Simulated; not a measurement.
# Ni2O4H4, a composed functional: a self-consistent calculation at fixed positions

Program: an electronic-structure code (development build), plane waves with its own PAW datasets. The cell is strained, with displaced atoms. It was generated, and needn't be a real material.

## Input

Lengths are in Å, energies in eV and positions fractional. Keys for the starting density, mixing and convergence are left out.

```yaml
crystal:
  lattice:
    - [4.637761, 2.663815, 8.2e-05]
    - [-1.602108, 2.761134, -0.012505]
    - [3.129205, -0.064577, 4.621524]
  atoms:
    - { symbol: Ni, position: [0.013383, 0.004704, 0.973294] }
    - { symbol: Ni, position: [0.502181, 0.493208, 0.012731] }
    - { symbol: O, position: [0.07069, 0.629242, 0.201975] }
    - { symbol: O, position: [0.554023, 0.054477, 0.191301] }
    - { symbol: O, position: [0.457745, 0.887972, 0.772977] }
    - { symbol: O, position: [0.945245, 0.398018, 0.788768] }
    - { symbol: H, position: [0.444113, 0.18014, 0.444435] }
    - { symbol: H, position: [0.9462, 0.715835, 0.420452] }
    - { symbol: H, position: [0.062274, 0.2999, 0.556894] }
    - { symbol: H, position: [0.575381, 0.751038, 0.509893] }
kpoints:
  mp_grid: { grid: [4, 6, 4], shift: [0.0, 0.5, 0.0] }
magnetization:
  spin_polarized: false
scf:
  occupations: { method: fermi_dirac }
  lower_state_search: "off"
hamiltonian:
  pseudopotentials: { kind: paw }
  xc: { exchange: r2scan, correlation: pbesol }
basis:
  ecutwfc: 500
```

## Result

- Free energy: -14039.3316 eV per cell, -1403.9332 eV per atom (its zero depends on the PAW datasets)
- Energy extrapolated to zero smearing: -14039.2205 eV per cell
- Valence electrons: 64
- k-points at the start of the run: 48
- Spin: not polarised

Electrons near each atom are the smooth valence density's integral over a sphere (radii in Å: Ni 1.38, O 0.95, H 0.66). The spheres may overlap, only waves up to 11 Å⁻¹ are summed, and the values aren't ionic charges.

| Atom | Electrons |
|---|---|
| Ni 1 | 17.74 |
| Ni 2 | 17.99 |
| O 3 | 5.83 |
| O 4 | 5.75 |
| O 5 | 5.66 |
| O 6 | 5.80 |
| H 7 | 0.68 |
| H 8 | 0.95 |
| H 9 | 0.83 |
| H 10 | 0.64 |

Long-wave Fourier components of the smooth valence density, as its integral over the cell times exp(-iG·r), in electrons:

| h k l | d, Å | Re | Im |
|---|---|---|---|
| 1 0 1 | 4.628 | -0.61 | 2.84 |
| 1 0 0 | 4.628 | -0.36 | -1.18 |
| 0 0 1 | 4.615 | 34.0 | 1.48 |
| 0 1 -1 | 3.024 | -1.57 | -3.02 |
| 0 1 0 | 3.010 | 0.91 | 1.07 |
| 1 -1 1 | 2.746 | 16.3 | -0.18 |
| 1 1 0 | 2.736 | 15.5 | -1.44 |
| 2 0 1 | 2.674 | 17.9 | -1.23 |
| 1 0 2 | 2.667 | -0.74 | 6.77 |
| 1 0 -1 | 2.667 | 0.41 | -3.87 |
| 1 -1 2 | 2.367 | 34.3 | 1.37 |
| 1 1 -1 | 2.360 | 10.1 | -1.06 |
| 1 -1 0 | 2.353 | 10.0 | -0.06 |
| 1 1 1 | 2.346 | 34.2 | 0.63 |

This state isn't known to be the ground state.
